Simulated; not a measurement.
# O8Be2Fe4, PBE +U: a self-consistent calculation at fixed positions

Program: an electronic-structure code (development build), plane waves with its own PAW datasets. The cell is a crystal's, with a point defect. It was generated, and needn't be a real material.

## Input

Lengths are in Å, energies in eV and positions fractional. Keys for the starting density, mixing and convergence are left out.

```yaml
crystal:
  lattice:
    - [0.003677, 3.830166, 4.05929]
    - [4.033193, -0.13244, 4.195407]
    - [4.037236, 3.970327, -0.136483]
  atoms:
    - { symbol: O, position: [0.974931, 0.985071, 0.037614], spin: 0.0 }
    - { symbol: Be, position: [0.244014, 0.237967, 0.229313], spin: 0.0 }
    - { symbol: Fe, position: [0.557838, 0.658861, 0.631695], spin: 4.0 }
    - { symbol: Fe, position: [0.132705, 0.632081, 0.597354], spin: 4.0 }
    - { symbol: Fe, position: [0.628698, 0.616151, 0.13956], spin: -4.0 }
    - { symbol: Fe, position: [0.588398, 0.126324, 0.621484], spin: -4.0 }
    - { symbol: O, position: [0.313156, 0.451609, 0.359488], spin: 0.0 }
    - { symbol: O, position: [0.346635, 0.841481, 0.897243], spin: 0.0 }
    - { symbol: O, position: [0.3764, 0.35939, 0.880947], spin: 0.0 }
    - { symbol: O, position: [0.888413, 0.349611, 0.868074], spin: 0.0 }
    - { symbol: O, position: [0.852602, 0.380455, 0.365339], spin: 0.0 }
    - { symbol: O, position: [0.90361, 0.880907, 0.845155], spin: 0.0 }
    - { symbol: O, position: [0.359984, 0.917902, 0.353067], spin: 0.0 }
    - { symbol: Be, position: [0.902908, 0.858928, 0.38296], spin: 0.0 }
kpoints:
  mp_grid: { grid: [4, 4, 4], shift: [0.0, 0.0, 0.5] }
magnetization:
  spin_polarized: true
scf:
  occupations: { method: fermi_dirac }
  lower_state_search: "off"
hamiltonian:
  pseudopotentials: { kind: paw }
  xc: pbe
  hubbard:
    projectors: all-electron-ortho-atomic
    sites: [{ species: Fe, l: d, u_eff: 4.02 }]
total_charge: 1
basis:
  ecutwfc: 420
```

## Result

- Free energy: -22636.4718 eV per cell, -1616.8908 eV per atom (its zero depends on the PAW datasets)
- Energy extrapolated to zero smearing: -22636.4353 eV per cell
- Valence electrons: 115
- k-points at the start of the run: 32
- Spin: collinear
- Total spin moment of the cell: about -1.1 μB

Electrons near each atom are the smooth valence density's integral over a sphere (radii in Å: O 0.95, Be 1.31, Fe 1.40). The spheres may overlap, only waves up to 11 Å⁻¹ are summed, and the values aren't ionic charges. The spin moments are the program's own, from other spheres that don't overlap.

| Atom | Electrons | Spin moment, μB |
|---|---|---|
| O 1 | 5.42 | 0.17 |
| Be 2 | 3.45 | 0.00 |
| Fe 3 | 16.03 | 3.03 |
| Fe 4 | 16.61 | 2.60 |
| Fe 5 | 15.84 | -3.60 |
| Fe 6 | 15.49 | -3.22 |
| O 7 | 5.76 | 0.01 |
| O 8 | 5.58 | 0.03 |
| O 9 | 5.69 | 0.09 |
| O 10 | 5.40 | -0.10 |
| O 11 | 5.71 | -0.18 |
| O 12 | 5.49 | 0.01 |
| O 13 | 5.76 | 0.00 |
| Be 14 | 3.30 | 0.00 |

Long-wave Fourier components of the smooth valence density, as its integral over the cell times exp(-iG·r), in electrons:

| h k l | d, Å | Re | Im |
|---|---|---|---|
| 0 0 1 | 4.795 | -12.7 | 16.5 |
| 0 1 0 | 4.789 | -15.2 | 18.0 |
| 1 1 1 | 4.588 | -15.5 | -14.7 |
| 1 0 0 | 4.582 | -18.7 | 5.52 |
| 1 1 0 | 4.188 | 8.45 | -2.60 |
| 0 1 1 | 4.033 | 3.94 | 3.20 |
| 1 0 1 | 3.960 | 8.95 | 3.91 |
| 0 1 -1 | 2.978 | 7.21 | -6.21 |
| 1 2 1 | 2.905 | 1.36 | 4.48 |
| 1 0 -1 | 2.905 | 6.39 | 7.58 |
| 1 1 2 | 2.828 | 7.49 | 6.79 |
| 1 -1 0 | 2.823 | -2.42 | 4.35 |
| 2 1 1 | 2.786 | 2.06 | -4.88 |
| 1 1 -1 | 2.553 | 21.2 | -13.7 |

This state isn't known to be the ground state.
